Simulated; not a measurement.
# Sb2Na2Ti3ORu, r2SCAN: a self-consistent calculation at fixed positions

Program: an electronic-structure code (development build), plane waves with its own PAW datasets. The cell is a stack of two films. It was generated, and needn't be a real material.

## Input

Lengths are in Å, energies in eV and positions fractional. Keys for the starting density, mixing and convergence are left out.

```yaml
crystal:
  lattice:
    - [4.248895, 0.147422, 0.03858]
    - [0.125364, 3.564879, -0.027219]
    - [0.11053, -0.091702, 11.998585]
  atoms:
    - { symbol: Sb, position: [0.993357, 0.539352, 0.191485] }
    - { symbol: Sb, position: [0.950602, 0.428667, 0.578242] }
    - { symbol: Na, position: [0.48218, 0.885757, 0.671643] }
    - { symbol: Na, position: [0.46318, 0.942915, 0.114203] }
    - { symbol: Ti, position: [0.469353, 0.473116, 0.3757], spin: 1.0 }
    - { symbol: Ti, position: [0.958694, 0.925359, 0.381435], spin: 1.0 }
    - { symbol: O, position: [0.530103, 0.960711, 0.391036] }
    - { symbol: Ru, position: [0.889211, 0.779436, 0.876805], spin: 2.0 }
    - { symbol: Ti, position: [0.404729, 0.233229, 0.879261], spin: 1.0 }
kpoints:
  mp_grid: { grid: [4, 5, 2], shift: [0.5, 0.5, 0.5] }
magnetization:
  spin_polarized: true
scf:
  occupations: { method: fermi_dirac }
hamiltonian:
  pseudopotentials: { kind: paw }
  xc: r2scan
basis:
  ecutwfc: 500
```

## Result

- Free energy: -29947.9117 eV per cell, -3327.5457 eV per atom (its zero depends on the PAW datasets)
- Energy extrapolated to zero smearing: -29947.8461 eV per cell
- Valence electrons: 106
- k-points at the start of the run: 20
- Spin: collinear
- Total spin moment of the cell: about -0.7 μB

Electrons near each atom are the smooth valence density's integral over a sphere (radii in Å: Sb 1.40, Na 1.40, Ti 1.40, O 0.95, Ru 1.40). The spheres may overlap, only waves up to 11 Å⁻¹ are summed, and the values aren't ionic charges. The spin moments are the program's own, from other spheres that don't overlap.

| Atom | Electrons | Spin moment, μB |
|---|---|---|
| Sb 1 | 13.27 | 0.00 |
| Sb 2 | 13.16 | 0.01 |
| Na 3 | 8.46 | -0.03 |
| Na 4 | 8.45 | -0.02 |
| Ti 5 | 11.84 | -0.07 |
| Ti 6 | 11.43 | 0.02 |
| O 7 | 5.98 | 0.00 |
| Ru 8 | 14.87 | 1.21 |
| Ti 9 | 10.68 | -1.24 |

Long-wave Fourier components of the smooth valence density, as its integral over the cell times exp(-iG·r), in electrons:

| h k l | d, Å | Re | Im |
|---|---|---|---|
| 0 0 1 | 11.996 | -6.87 | -5.60 |
| 0 0 2 | 5.998 | -2.89 | 16.2 |
| 1 0 0 | 4.240 | 4.13 | 5.82 |
| 1 0 1 | 4.022 | -4.77 | -5.18 |
| 0 0 3 | 3.999 | -7.43 | 6.64 |
| 1 0 -1 | 3.974 | 0.36 | -0.71 |
| 0 1 0 | 3.558 | -0.28 | 11.5 |
| 1 0 2 | 3.494 | -3.19 | -3.13 |
| 1 0 -2 | 3.432 | 3.63 | 6.72 |
| 0 1 -1 | 3.426 | 3.60 | -1.51 |
| 0 1 1 | 3.396 | 7.95 | 8.42 |
| 0 1 -2 | 3.082 | 2.84 | -14.2 |
| 0 1 2 | 3.038 | 0.19 | 2.68 |
| 0 0 4 | 2.999 | -47.1 | 9.22 |

This state isn't known to be the ground state.
